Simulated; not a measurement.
# Bi2Cu4Ge6, PBE: a self-consistent calculation at fixed positions

Program: an electronic-structure code (development build), plane waves with its own PAW datasets. The cell is a known structure type with other elements put in, then strained and with its atoms displaced. It was generated, and needn't be a real material.

## Input

Lengths are in Å, energies in eV and positions fractional. Keys for the starting density, mixing and convergence are left out.

```yaml
crystal:
  lattice:
    - [4.284307, 5.296314, 0.002637]
    - [4.226049, -5.249763, 0.014892]
    - [-0.010325, 0.005768, -4.962448]
  atoms:
    - { symbol: Bi, position: [0.67718, 0.325899, 0.805464] }
    - { symbol: Bi, position: [0.324453, 0.681392, 0.231359] }
    - { symbol: Cu, position: [0.85183, 0.859907, 0.971101] }
    - { symbol: Cu, position: [0.132417, 0.151997, 0.496361] }
    - { symbol: Cu, position: [0.160517, 0.168743, 0.996876] }
    - { symbol: Cu, position: [0.817847, 0.840533, 0.490858] }
    - { symbol: Ge, position: [0.126191, 0.86321, 0.751495] }
    - { symbol: Ge, position: [0.896869, 0.12209, 0.261389] }
    - { symbol: Ge, position: [0.57736, 0.836896, 0.765773] }
    - { symbol: Ge, position: [0.429982, 0.147887, 0.270967] }
    - { symbol: Ge, position: [0.837108, 0.592759, 0.29931] }
    - { symbol: Ge, position: [0.177813, 0.413245, 0.745543] }
kpoints:
  mp_grid: { grid: [3, 3, 4], shift: [0.5, 0.0, 0.5] }
magnetization:
  spin_polarized: false
scf:
  occupations: { method: fermi_dirac }
  lower_state_search: "off"
hamiltonian:
  pseudopotentials: { kind: paw }
  xc: pbe
basis:
  ecutwfc: 420
```

## Result

- Free energy: -77053.8749 eV per cell, -6421.1562 eV per atom (its zero depends on the PAW datasets)
- Energy extrapolated to zero smearing: -77053.7816 eV per cell
- Valence electrons: 190
- k-points at the start of the run: 18
- Spin: not polarised

Electrons near each atom are the smooth valence density's integral over a sphere (radii in Å: Bi 1.40, Cu 1.40, Ge 1.40). The spheres may overlap, only waves up to 11 Å⁻¹ are summed, and the values aren't ionic charges.

| Atom | Electrons |
|---|---|
| Bi 1 | 12.75 |
| Bi 2 | 12.77 |
| Cu 3 | 19.41 |
| Cu 4 | 19.66 |
| Cu 5 | 19.41 |
| Cu 6 | 19.72 |
| Ge 7 | 13.26 |
| Ge 8 | 13.84 |
| Ge 9 | 13.24 |
| Ge 10 | 12.89 |
| Ge 11 | 13.30 |
| Ge 12 | 13.33 |

Long-wave Fourier components of the smooth valence density, as its integral over the cell times exp(-iG·r), in electrons:

| h k l | d, Å | Re | Im |
|---|---|---|---|
| 1 0 0 | 6.659 | 36.6 | 0.90 |
| 0 1 0 | 6.587 | 38.9 | 0.80 |
| 1 -1 0 | 5.273 | 53.5 | 6.18 |
| 0 0 1 | 4.962 | -0.09 | 2.06 |
| 1 1 0 | 4.255 | -20.2 | -1.12 |
| 1 0 -1 | 3.982 | -8.35 | -3.77 |
| 1 0 1 | 3.976 | 1.17 | -3.54 |
| 0 1 -1 | 3.973 | 6.92 | -2.10 |
| 0 1 1 | 3.955 | -6.53 | -4.29 |
| 1 -1 1 | 3.618 | -8.67 | 2.26 |
| 1 -1 -1 | 3.610 | 3.41 | -1.79 |
| 2 0 0 | 3.329 | -28.9 | -2.66 |
| 0 2 0 | 3.294 | -32.8 | 0.77 |
| 2 -1 0 | 3.262 | 48.7 | 6.80 |

This state isn't known to be the ground state.
